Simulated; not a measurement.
# O6La2Mo, PBE: a self-consistent calculation at fixed positions

Program: an electronic-structure code (development build), plane waves with its own PAW datasets. The cell is strained, with displaced atoms. It was generated, and needn't be a real material.

## Input

Lengths are in Å, energies in eV and positions fractional. Keys for the starting density, mixing and convergence are left out.

```yaml
crystal:
  lattice:
    - [0.010555, 4.127049, 0.032816]
    - [4.119755, 0.010555, -0.002875]
    - [2.070776, 2.004638, -8.043464]
  atoms:
    - { symbol: O, position: [0.302166, 0.322543, 0.879089] }
    - { symbol: O, position: [0.689217, 0.187015, 0.12312] }
    - { symbol: O, position: [0.816047, 0.802004, 0.883083] }
    - { symbol: O, position: [0.185212, 0.69427, 0.112038] }
    - { symbol: O, position: [0.745241, 0.256941, 0.49929] }
    - { symbol: O, position: [0.247994, 0.746623, 0.49618] }
    - { symbol: La, position: [0.184761, 0.171516, 0.654938] }
    - { symbol: La, position: [0.831407, 0.826258, 0.352193] }
    - { symbol: Mo, position: [0.498801, 0.511761, 0.002037] }
kpoints:
  mp_grid: { grid: [5, 5, 3], shift: [0.5, 0.0, 0.5] }
magnetization:
  spin_polarized: false
scf:
  occupations: { method: fermi_dirac }
  lower_state_search: "off"
hamiltonian:
  pseudopotentials: { kind: paw }
  xc: pbe
basis:
  ecutwfc: 420
```

## Result

- Free energy: -20871.0735 eV per cell, -2319.0082 eV per atom (its zero depends on the PAW datasets)
- Energy extrapolated to zero smearing: -20871.0735 eV per cell
- Valence electrons: 72
- k-points at the start of the run: 38
- Spin: not polarised

Electrons near each atom are the smooth valence density's integral over a sphere (radii in Å: O 0.95, La 1.40, Mo 1.40). The spheres may overlap, only waves up to 11 Å⁻¹ are summed, and the values aren't ionic charges.

| Atom | Electrons |
|---|---|
| O 1 | 5.77 |
| O 2 | 5.76 |
| O 3 | 5.80 |
| O 4 | 5.83 |
| O 5 | 5.70 |
| O 6 | 5.70 |
| La 7 | 8.32 |
| La 8 | 8.36 |
| Mo 9 | 14.72 |

Long-wave Fourier components of the smooth valence density, as its integral over the cell times exp(-iG·r), in electrons:

| h k l | d, Å | Re | Im |
|---|---|---|---|
| 0 0 1 | 8.058 | 7.14 | -0.02 |
| 0 0 2 | 4.029 | 18.1 | 0.30 |
| 1 0 0 | 4.013 | -3.70 | -0.44 |
| 0 1 1 | 3.993 | -4.23 | 0.54 |
| 0 1 0 | 3.990 | -4.57 | 1.04 |
| 1 0 1 | 3.982 | -2.83 | -0.31 |
| 1 0 -1 | 3.298 | -17.3 | -0.36 |
| 0 1 2 | 3.271 | -18.2 | 1.20 |
| 0 1 -1 | 3.267 | -17.2 | 1.37 |
| 1 0 2 | 3.248 | -16.5 | 0.92 |
| 1 1 1 | 2.923 | 6.06 | -0.93 |
| 1 -1 0 | 2.908 | 5.95 | -0.16 |
| 1 1 0 | 2.757 | 11.4 | 11.7 |
| 1 -1 -1 | 2.746 | 11.4 | -10.6 |

This state isn't known to be the ground state.
